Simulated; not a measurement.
# Co6Mo2, ωPBEh: a self-consistent calculation at fixed positions

Program: an electronic-structure code (development build), plane waves with its own PAW datasets. The cell is a known structure type with other elements put in, at an estimated volume. It was generated, and needn't be a real material.

## Input

Lengths are in Å, energies in eV and positions fractional. Keys for the starting density, mixing and convergence are left out.

```yaml
crystal:
  lattice:
    - [2.559403, 4.433014, 0.0]
    - [-2.559403, 4.433014, 0.0]
    - [0.0, 0.0, 4.090753]
  atoms:
    - { symbol: Co, position: [0.833, 0.833, 0.25] }
    - { symbol: Co, position: [0.167, 0.666, 0.75] }
    - { symbol: Co, position: [0.334, 0.833, 0.25] }
    - { symbol: Co, position: [0.167, 0.167, 0.75] }
    - { symbol: Co, position: [0.833, 0.334, 0.25] }
    - { symbol: Co, position: [0.666, 0.167, 0.75] }
    - { symbol: Mo, position: [0.3333, 0.3334, 0.25] }
    - { symbol: Mo, position: [0.6666, 0.6667, 0.75] }
kpoints:
  mp_grid: { grid: [2, 2, 3], shift: [0, 0, 0] }
magnetization:
  spin_polarized: false
scf:
  occupations: { method: fermi_dirac }
hamiltonian:
  pseudopotentials: { kind: paw }
  xc: wpbeh
basis:
  ecutwfc: 420
```

## Result

The hybrid ran on the mesh above. Its free energy and density were then corrected to a 4×4×5 mesh, by adding the change that a PBE run showed between the two meshes.

- Free energy: -40655.7323 eV per cell, -5081.9665 eV per atom (its zero depends on the PAW datasets)
- Valence electrons: 130
- k-points at the start of the run: 6
- Spin: not polarised

Electrons near each atom are the smooth valence density's integral over a sphere (radii in Å: Co 1.39, Mo 1.40). The spheres may overlap, only waves up to 11 Å⁻¹ are summed, and the values aren't ionic charges.

| Atom | Electrons |
|---|---|
| Co 1 | 17.23 |
| Co 2 | 17.23 |
| Co 3 | 17.23 |
| Co 4 | 17.23 |
| Co 5 | 17.23 |
| Co 6 | 17.23 |
| Mo 7 | 12.92 |
| Mo 8 | 12.92 |

Long-wave Fourier components of the smooth valence density, as its integral over the cell times exp(-iG·r), in electrons:

| h k l | d, Å | Re | Im |
|---|---|---|---|
| 0 1 0 | 4.433 | 4.09 | 0.00 |
| 1 0 0 | 4.433 | 4.09 | 0.00 |
| 1 1 0 | 4.433 | 4.09 | 0.00 |
| 0 1 1 | 3.006 | 8.83 | 0.00 |
| 0 1 -1 | 3.006 | -8.83 | 0.00 |
| 1 0 1 | 3.006 | 8.83 | 0.00 |
| 1 0 -1 | 3.006 | -8.83 | 0.00 |
| 1 1 1 | 3.006 | -8.83 | 0.00 |
| 1 1 -1 | 3.006 | 8.83 | 0.00 |
| 1 -1 0 | 2.559 | -10.5 | 0.01 |
| 1 2 0 | 2.559 | -10.5 | 0.00 |
| 2 1 0 | 2.559 | -10.5 | 0.00 |
| 0 2 0 | 2.216 | -36.3 | 0.00 |
| 2 0 0 | 2.216 | -36.3 | 0.00 |

This state isn't known to be the ground state.
